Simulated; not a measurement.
# Fe2Sb4, PBE: a self-consistent calculation at fixed positions

Program: an electronic-structure code (development build), plane waves with its own PAW datasets. The cell is a crystal's, with a point defect. It was generated, and needn't be a real material.

## Input

Lengths are in Å, energies in eV and positions fractional. Keys for the starting density, mixing and convergence are left out.

```yaml
crystal:
  lattice:
    - [5.822628, 0.035815, -0.012909]
    - [0.040143, 6.496264, 0.011404]
    - [-0.007076, 0.005577, 3.276294]
  atoms:
    - { symbol: Fe, position: [0.009678, 0.002595, 0.997663] }
    - { symbol: Sb, position: [0.500307, 0.500702, 0.472084] }
    - { symbol: Sb, position: [0.183523, 0.354933, 0.005985] }
    - { symbol: Sb, position: [0.813258, 0.653888, 0.974542] }
    - { symbol: Fe, position: [0.691854, 0.140566, 0.517519] }
    - { symbol: Sb, position: [0.303857, 0.859849, 0.52028] }
kpoints:
  mp_grid: { grid: [3, 3, 6], shift: [0.0, 0.5, 0.5] }
magnetization:
  spin_polarized: false
scf:
  occupations: { method: fermi_dirac }
  lower_state_search: "off"
hamiltonian:
  pseudopotentials: { kind: paw }
  xc: pbe
basis:
  ecutwfc: 420
```

## Result

- Free energy: -34892.3530 eV per cell, -5815.3922 eV per atom (its zero depends on the PAW datasets)
- Energy extrapolated to zero smearing: -34892.1998 eV per cell
- Valence electrons: 92
- k-points at the start of the run: 27
- Spin: not polarised

Electrons near each atom are the smooth valence density's integral over a sphere (radii in Å: Fe 1.40, Sb 1.40). The spheres may overlap, only waves up to 11 Å⁻¹ are summed, and the values aren't ionic charges.

| Atom | Electrons |
|---|---|
| Fe 1 | 15.84 |
| Sb 2 | 13.66 |
| Sb 3 | 13.33 |
| Sb 4 | 13.32 |
| Fe 5 | 15.27 |
| Sb 6 | 13.27 |

Long-wave Fourier components of the smooth valence density, as its integral over the cell times exp(-iG·r), in electrons:

| h k l | d, Å | Re | Im |
|---|---|---|---|
| 0 1 0 | 6.496 | 4.01 | -1.09 |
| 1 0 0 | 5.822 | 2.48 | 0.81 |
| 1 1 0 | 4.362 | 15.2 | 1.28 |
| 1 -1 0 | 4.309 | 12.8 | 0.19 |
| 0 0 1 | 3.276 | 0.27 | 2.20 |
| 0 2 0 | 3.248 | 11.7 | -2.55 |
| 0 1 1 | 2.929 | -4.19 | 4.58 |
| 0 1 -1 | 2.921 | -1.62 | -0.59 |
| 2 0 0 | 2.911 | -7.11 | -3.79 |
| 1 0 -1 | 2.861 | 34.7 | -4.34 |
| 1 2 0 | 2.852 | 34.6 | -0.93 |
| 1 0 1 | 2.850 | 31.3 | -1.83 |
| 1 -2 0 | 2.822 | -30.7 | -3.13 |
| 2 1 0 | 2.669 | -18.7 | -1.40 |

This state isn't known to be the ground state.
